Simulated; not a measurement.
# Se2LaCs, PBE: a self-consistent calculation at fixed positions

Program: an electronic-structure code (development build), plane waves with its own PAW datasets. The cell is a known structure type with other elements put in, then strained and with its atoms displaced. It was generated, and needn't be a real material.

## Input

Lengths are in Å, energies in eV and positions fractional. Keys for the starting density, mixing and convergence are left out.

```yaml
crystal:
  lattice:
    - [4.368388, 0.032521, 0.034985]
    - [-2.15603, 3.781447, -0.091378]
    - [-2.109764, 1.091028, 7.865094]
  atoms:
    - { symbol: Se, position: [0.203895, 0.781265, 0.686658] }
    - { symbol: Se, position: [0.770069, 0.189978, 0.303852] }
    - { symbol: La, position: [0.508603, 0.521752, 0.488584] }
    - { symbol: Cs, position: [0.023701, 0.994327, 0.034809] }
kpoints:
  mp_grid: { grid: [5, 5, 3], shift: [0.5, 0.5, 0.5] }
magnetization:
  spin_polarized: false
scf:
  occupations: { method: fermi_dirac }
  lower_state_search: "off"
hamiltonian:
  pseudopotentials: { kind: paw }
  xc: pbe
basis:
  ecutwfc: 420
```

## Result

- Free energy: -22865.6039 eV per cell, -5716.4010 eV per atom (its zero depends on the PAW datasets)
- Energy extrapolated to zero smearing: -22865.6039 eV per cell
- Valence electrons: 52
- k-points at the start of the run: 38
- Spin: not polarised

Electrons near each atom are the smooth valence density's integral over a sphere (radii in Å: Se 1.40, La 1.40, Cs 1.40). The spheres may overlap, only waves up to 11 Å⁻¹ are summed, and the values aren't ionic charges.

| Atom | Electrons |
|---|---|
| Se 1 | 15.11 |
| Se 2 | 15.23 |
| La 3 | 8.23 |
| Cs 4 | 6.74 |

Long-wave Fourier components of the smooth valence density, as its integral over the cell times exp(-iG·r), in electrons:

| h k l | d, Å | Re | Im |
|---|---|---|---|
| 0 0 1 | 7.902 | -12.8 | -2.55 |
| 0 0 2 | 3.951 | -8.93 | -2.23 |
| 0 1 0 | 3.771 | 6.00 | 1.54 |
| 1 0 0 | 3.760 | 3.99 | 0.11 |
| 1 -1 -1 | 3.695 | -4.24 | 0.17 |
| 1 0 -1 | 3.634 | -14.8 | -1.65 |
| 1 -1 0 | 3.620 | -12.2 | -0.13 |
| 0 1 1 | 3.573 | -14.9 | -4.01 |
| 0 1 -1 | 3.255 | 26.2 | 1.05 |
| 1 0 1 | 3.198 | 26.7 | 1.01 |
| 1 -1 -2 | 3.128 | 29.3 | -0.98 |
| 1 -1 1 | 2.996 | 15.4 | -1.41 |
| 1 0 -2 | 2.978 | 9.92 | 1.85 |
| 0 1 2 | 2.907 | 7.97 | 0.33 |

This state isn't known to be the ground state.
